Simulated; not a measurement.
# Ni4Ru2, PBE: a self-consistent calculation at fixed positions

Program: an electronic-structure code (development build), plane waves with its own PAW datasets. The cell is a known structure type with other elements put in, then strained and with its atoms displaced. It was generated, and needn't be a real material.

## Input

Lengths are in Å, energies in eV and positions fractional. Keys for the starting density, mixing and convergence are left out.

```yaml
crystal:
  lattice:
    - [5.147511, 0.008502, -0.008372]
    - [0.005244, 3.17955, -0.007374]
    - [-0.00729, -0.010411, 4.465817]
  atoms:
    - { symbol: Ni, position: [0.061726, 0.242731, 0.637766] }
    - { symbol: Ni, position: [0.443268, 0.24407, 0.640206] }
    - { symbol: Ni, position: [0.540919, 0.764879, 0.364645] }
    - { symbol: Ni, position: [0.934172, 0.747816, 0.369395] }
    - { symbol: Ru, position: [0.247131, 0.230227, 0.148947] }
    - { symbol: Ru, position: [0.763831, 0.738223, 0.844607] }
kpoints:
  mp_grid: { grid: [4, 6, 4], shift: [0.5, 0.5, 0.0] }
magnetization:
  spin_polarized: false
scf:
  occupations: { method: fermi_dirac }
  lower_state_search: "off"
hamiltonian:
  pseudopotentials: { kind: paw }
  xc: pbe
basis:
  ecutwfc: 420
```

## Result

- Free energy: -35109.3978 eV per cell, -5851.5663 eV per atom (its zero depends on the PAW datasets)
- Energy extrapolated to zero smearing: -35109.2249 eV per cell
- Valence electrons: 104
- k-points at the start of the run: 48
- Spin: not polarised

Electrons near each atom are the smooth valence density's integral over a sphere (radii in Å: Ni 1.38, Ru 1.40). The spheres may overlap, only waves up to 11 Å⁻¹ are summed, and the values aren't ionic charges.

| Atom | Electrons |
|---|---|
| Ni 1 | 18.96 |
| Ni 2 | 18.91 |
| Ni 3 | 18.84 |
| Ni 4 | 18.81 |
| Ru 5 | 15.30 |
| Ru 6 | 15.32 |

Long-wave Fourier components of the smooth valence density, as its integral over the cell times exp(-iG·r), in electrons:

| h k l | d, Å | Re | Im |
|---|---|---|---|
| 1 0 0 | 5.147 | 0.38 | -1.19 |
| 0 0 1 | 4.466 | -26.7 | 1.07 |
| 1 0 -1 | 3.379 | 3.19 | -1.18 |
| 1 0 1 | 3.368 | -1.61 | 1.16 |
| 0 1 0 | 3.179 | 2.78 | 0.01 |
| 1 1 0 | 2.709 | -36.3 | -1.73 |
| 1 -1 0 | 2.701 | 33.7 | -2.00 |
| 0 1 -1 | 2.596 | -25.3 | 0.35 |
| 0 1 1 | 2.584 | 23.2 | -2.24 |
| 2 0 0 | 2.574 | 21.5 | 3.62 |
| 1 1 -1 | 2.322 | 4.48 | -0.18 |
| 1 -1 1 | 2.313 | -0.12 | 0.77 |
| 1 1 1 | 2.310 | 1.88 | -0.41 |
| 1 -1 -1 | 2.309 | -3.36 | -3.10 |

This state isn't known to be the ground state.
